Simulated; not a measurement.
# Au2I6Cs2, PBE: a self-consistent calculation at fixed positions

Program: an electronic-structure code (development build), plane waves with its own PAW datasets. The cell matches entry 2006239 of the Crystallography Open Database, at 0.982 times its volume per atom.

## Input

Lengths are in Å, energies in eV and positions fractional. Keys for the starting density, mixing and convergence are left out.

```yaml
crystal:
  lattice:
    - [0.0, 8.233987, 0.0]
    - [8.233987, 0.0, 0.0]
    - [4.116993, 4.116993, -6.009498]
  atoms:
    - { symbol: Au, position: [0.0, 0.0, 0.0] }
    - { symbol: Au, position: [0.5, 0.5, 0.0] }
    - { symbol: I, position: [0.2258, 0.2258, 0.0] }
    - { symbol: I, position: [0.2258, 0.7742, 0.0] }
    - { symbol: I, position: [0.7742, 0.7742, 0.0] }
    - { symbol: I, position: [0.7742, 0.2258, 0.0] }
    - { symbol: I, position: [0.7139, 0.7139, 0.5722] }
    - { symbol: I, position: [0.2861, 0.2861, 0.4278] }
    - { symbol: Cs, position: [0.75, 0.25, 0.5] }
    - { symbol: Cs, position: [0.25, 0.75, 0.5] }
kpoints:
  mp_grid: { grid: [3, 3, 3], shift: [0.0, 0.0, 0.5] }
magnetization:
  spin_polarized: false
scf:
  occupations: { method: fermi_dirac }
  lower_state_search: "off"
hamiltonian:
  pseudopotentials: { kind: paw }
  xc: pbe
basis:
  ecutwfc: 420
```

## Result

- Free energy: -82724.7290 eV per cell, -8272.4729 eV per atom (its zero depends on the PAW datasets)
- Energy extrapolated to zero smearing: -82724.7266 eV per cell
- Valence electrons: 158
- k-points at the start of the run: 6
- Spin: not polarised

Electrons near each atom are the smooth valence density's integral over a sphere (radii in Å: Au 1.40, I 1.40, Cs 1.40). The spheres may overlap, only waves up to 11 Å⁻¹ are summed, and the values aren't ionic charges.

| Atom | Electrons |
|---|---|
| Au 1 | 17.94 |
| Au 2 | 17.85 |
| I 3 | 15.10 |
| I 4 | 15.10 |
| I 5 | 15.10 |
| I 6 | 15.10 |
| I 7 | 15.14 |
| I 8 | 15.14 |
| Cs 9 | 6.68 |
| Cs 10 | 6.68 |

Long-wave Fourier components of the smooth valence density, as its integral over the cell times exp(-iG·r), in electrons:

| h k l | d, Å | Re | Im |
|---|---|---|---|
| 1 0 0 | 6.793 | 2.31 | 0.00 |
| 0 1 0 | 6.793 | 2.31 | 0.00 |
| 0 1 1 | 6.793 | 2.31 | 0.00 |
| 1 0 1 | 6.793 | 2.31 | 0.00 |
| 0 0 1 | 6.010 | 52.5 | 0.00 |
| 1 1 1 | 5.822 | 50.5 | 0.00 |
| 1 -1 0 | 5.822 | 50.5 | 0.00 |
| 1 1 0 | 4.182 | 17.0 | 0.00 |
| 1 -1 1 | 4.182 | 17.0 | 0.00 |
| 1 -1 -1 | 4.182 | 17.0 | 0.00 |
| 1 1 2 | 4.182 | 17.0 | 0.00 |
| 0 2 1 | 4.117 | 15.5 | 0.00 |
| 2 0 1 | 4.117 | 15.5 | 0.00 |
| 0 1 2 | 3.603 | 21.7 | 0.00 |

This state isn't known to be the ground state.
